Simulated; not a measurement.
# Sr3LaPd4In2, r2SCAN: a self-consistent calculation at fixed positions

Program: an electronic-structure code (development build), plane waves with its own PAW datasets. The cell is a crystal's, with a point defect. It was generated, and needn't be a real material.

## Input

Lengths are in Å, energies in eV and positions fractional. Keys for the starting density, mixing and convergence are left out.

```yaml
crystal:
  lattice:
    - [-0.055824, 6.008782, -0.13088]
    - [5.280398, -3.052893, -0.014759]
    - [2.091162, 0.15685, -8.358894]
  atoms:
    - { symbol: Sr, position: [0.467433, 0.697136, 0.671572] }
    - { symbol: La, position: [0.827935, 0.293259, 0.852988] }
    - { symbol: Sr, position: [0.532415, 0.288583, 0.390714] }
    - { symbol: Sr, position: [0.258712, 0.762804, 0.13459] }
    - { symbol: Pd, position: [0.253905, 0.245739, 0.997059] }
    - { symbol: Pd, position: [0.979386, 0.683531, 0.53048] }
    - { symbol: Pd, position: [0.695822, 0.687843, 0.026177] }
    - { symbol: Pd, position: [0.999374, 0.242854, 0.521855] }
    - { symbol: In, position: [0.048618, 0.957231, 0.745776] }
    - { symbol: In, position: [0.913634, 0.978344, 0.2571] }
kpoints:
  mp_grid: { grid: [4, 4, 2], shift: [0.5, 0.5, 0.5] }
magnetization:
  spin_polarized: false
scf:
  occupations: { method: methfessel_paxton, width: 0.209 }
  lower_state_search: "off"
hamiltonian:
  pseudopotentials: { kind: paw }
  xc: r2scan
basis:
  ecutwfc: 500
```

## Result

- Free energy: -56102.4763 eV per cell, -5610.2476 eV per atom (its zero depends on the PAW datasets)
- Energy extrapolated to zero smearing: -56102.4730 eV per cell
- Valence electrons: 139
- k-points at the start of the run: 16
- Spin: not polarised

Electrons near each atom are the smooth valence density's integral over a sphere (radii in Å: Sr 1.40, La 1.40, Pd 1.40, In 1.40). The spheres may overlap, only waves up to 11 Å⁻¹ are summed, and the values aren't ionic charges.

| Atom | Electrons |
|---|---|
| Sr 1 | 8.07 |
| La 2 | 8.20 |
| Sr 3 | 8.03 |
| Sr 4 | 8.05 |
| Pd 5 | 17.34 |
| Pd 6 | 17.35 |
| Pd 7 | 17.28 |
| Pd 8 | 17.38 |
| In 9 | 11.70 |
| In 10 | 11.54 |

Long-wave Fourier components of the smooth valence density, as its integral over the cell times exp(-iG·r), in electrons:

| h k l | d, Å | Re | Im |
|---|---|---|---|
| 0 0 1 | 8.320 | -0.07 | 6.22 |
| 1 -1 0 | 5.234 | 32.6 | -1.11 |
| 1 0 0 | 5.104 | 33.3 | 2.73 |
| 0 1 0 | 5.074 | 4.03 | 1.71 |
| 0 1 1 | 4.936 | 2.22 | -0.71 |
| 1 0 1 | 4.714 | -22.8 | 3.49 |
| 1 -1 -1 | 4.634 | 25.0 | 3.89 |
| 1 -1 1 | 4.251 | 21.9 | -2.63 |
| 0 0 2 | 4.160 | 30.9 | -12.4 |
| 1 0 -1 | 4.059 | -27.4 | -11.6 |
| 0 1 -1 | 3.907 | 0.05 | 5.15 |
| 0 1 2 | 3.723 | 0.80 | -7.86 |
| 1 0 2 | 3.525 | -1.23 | -6.36 |
| 1 -1 -2 | 3.420 | 2.25 | -1.52 |

This state isn't known to be the ground state.
